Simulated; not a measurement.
# Ir3Sn, r2SCAN: a self-consistent calculation at fixed positions

Program: an electronic-structure code (development build), plane waves with its own PAW datasets. The cell is a known structure type with other elements put in, then strained and with its atoms displaced. It was generated, and needn't be a real material.

## Input

Lengths are in Å, energies in eV and positions fractional. Keys for the starting density, mixing and convergence are left out.

```yaml
crystal:
  lattice:
    - [3.939364, 0.003517, -0.036669]
    - [0.003517, 3.933695, 0.009028]
    - [-0.036669, 0.009028, 3.975673]
  atoms:
    - { symbol: Ir, position: [0.465508, 0.502415, 0.988219] }
    - { symbol: Ir, position: [0.117474, 0.527602, 0.554309] }
    - { symbol: Ir, position: [0.46776, 0.085514, 0.466374] }
    - { symbol: Sn, position: [0.056069, 0.006136, 0.048021] }
kpoints:
  mp_grid: { grid: [5, 5, 5], shift: [0.0, 0.5, 0.0] }
magnetization:
  spin_polarized: false
scf:
  occupations: { method: fermi_dirac, width: 0.0136 }
  lower_state_search: "off"
hamiltonian:
  pseudopotentials: { kind: paw }
  xc: r2scan
basis:
  ecutwfc: 500
```

## Result

- Free energy: -41879.4567 eV per cell, -10469.8642 eV per atom (its zero depends on the PAW datasets)
- Energy extrapolated to zero smearing: -41879.4557 eV per cell
- Valence electrons: 65
- k-points at the start of the run: 63
- Spin: not polarised

Electrons near each atom are the smooth valence density's integral over a sphere (radii in Å: Ir 1.40, Sn 1.40). The spheres may overlap, only waves up to 11 Å⁻¹ are summed, and the values aren't ionic charges.

| Atom | Electrons |
|---|---|
| Ir 1 | 16.67 |
| Ir 2 | 16.79 |
| Ir 3 | 16.66 |
| Sn 4 | 12.84 |

Long-wave Fourier components of the smooth valence density, as its integral over the cell times exp(-iG·r), in electrons:

| h k l | d, Å | Re | Im |
|---|---|---|---|
| 0 0 1 | 3.975 | -1.93 | -0.52 |
| 1 0 0 | 3.939 | -5.74 | -16.9 |
| 0 1 0 | 3.934 | -3.94 | -4.39 |
| 1 0 -1 | 2.824 | -0.82 | 1.80 |
| 0 1 1 | 2.803 | -2.83 | -4.75 |
| 0 1 -1 | 2.790 | 0.47 | 10.7 |
| 1 1 0 | 2.786 | 1.68 | 9.31 |
| 1 -1 0 | 2.781 | 1.62 | -1.54 |
| 1 0 1 | 2.772 | 1.26 | 4.57 |
| 1 -1 -1 | 2.296 | 26.5 | 3.13 |
| 1 1 -1 | 2.292 | 25.4 | -7.17 |
| 1 1 1 | 2.271 | 20.7 | -9.48 |
| 1 -1 1 | 2.261 | 19.9 | -1.17 |
| 0 0 2 | 1.988 | 19.4 | -3.32 |

This state isn't known to be the ground state.
